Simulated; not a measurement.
# BaO3Ti, LC-ωPBE: a self-consistent calculation at fixed positions

Program: an electronic-structure code (development build), plane waves with its own PAW datasets. The cell matches entry 1507757 of the Crystallography Open Database, at 1.036 times its volume per atom.

## Input

Lengths are in Å, energies in eV and positions fractional. Keys for the starting density, mixing and convergence are left out.

```yaml
crystal:
  lattice:
    - [4.054132, 0.0, 0.0]
    - [0.0, 4.054132, 0.0]
    - [0.0, 0.0, 4.054132]
  atoms:
    - { symbol: Ba, position: [0.0, 0.0, 0.0] }
    - { symbol: O, position: [0.5, 0.5, 0.0] }
    - { symbol: O, position: [0.0, 0.5, 0.5] }
    - { symbol: O, position: [0.5, 0.0, 0.5] }
    - { symbol: Ti, position: [0.5, 0.5, 0.5], spin: 1.0 }
kpoints:
  mp_grid: { grid: [3, 3, 3], shift: [0, 0, 0] }
magnetization:
  spin_polarized: true
scf:
  occupations: { method: gaussian, width: 0.0144 }
hamiltonian:
  pseudopotentials: { kind: paw }
  xc: lc_wpbe
basis:
  ecutwfc: 420
```

## Result

The hybrid ran on the mesh above. Its free energy and density were then corrected to a 5×5×5 mesh, by adding the change that a PBE run showed between the two meshes.

- Free energy: -10160.3625 eV per cell, -2032.0725 eV per atom (its zero depends on the PAW datasets)
- Valence electrons: 40
- k-points at the start of the run: 4
- Spin: collinear, with every site's spin moment under 0.01 μB

Electrons near each atom are the smooth valence density's integral over a sphere (radii in Å: Ba 1.40, O 0.95, Ti 1.40). The spheres may overlap, only waves up to 11 Å⁻¹ are summed, and the values aren't ionic charges.

| Atom | Electrons |
|---|---|
| Ba 1 | 7.38 |
| O 2 | 5.73 |
| O 3 | 5.73 |
| O 4 | 5.73 |
| Ti 5 | 11.33 |

Long-wave Fourier components of the smooth valence density, as its integral over the cell times exp(-iG·r), in electrons:

| h k l | d, Å | Re | Im |
|---|---|---|---|
| 0 0 1 | 4.054 | -8.45 | 0.00 |
| 0 1 0 | 4.054 | -8.45 | 0.00 |
| 1 0 0 | 4.054 | -8.45 | 0.00 |
| 0 1 1 | 2.867 | 5.47 | 0.00 |
| 0 1 -1 | 2.867 | 5.47 | 0.00 |
| 1 0 1 | 2.867 | 5.47 | 0.00 |
| 1 0 -1 | 2.867 | 5.47 | 0.00 |
| 1 1 0 | 2.867 | 5.47 | 0.00 |
| 1 -1 0 | 2.867 | 5.47 | 0.00 |
| 1 1 1 | 2.341 | 7.35 | 0.00 |
| 1 1 -1 | 2.341 | 7.35 | 0.00 |
| 1 -1 1 | 2.341 | 7.35 | 0.00 |
| 1 -1 -1 | 2.341 | 7.35 | 0.00 |
| 0 0 2 | 2.027 | 15.1 | 0.00 |

This state isn't known to be the ground state. A hybrid can settle in a wrong state on a partly filled d or f shell, so these values are doubtful.
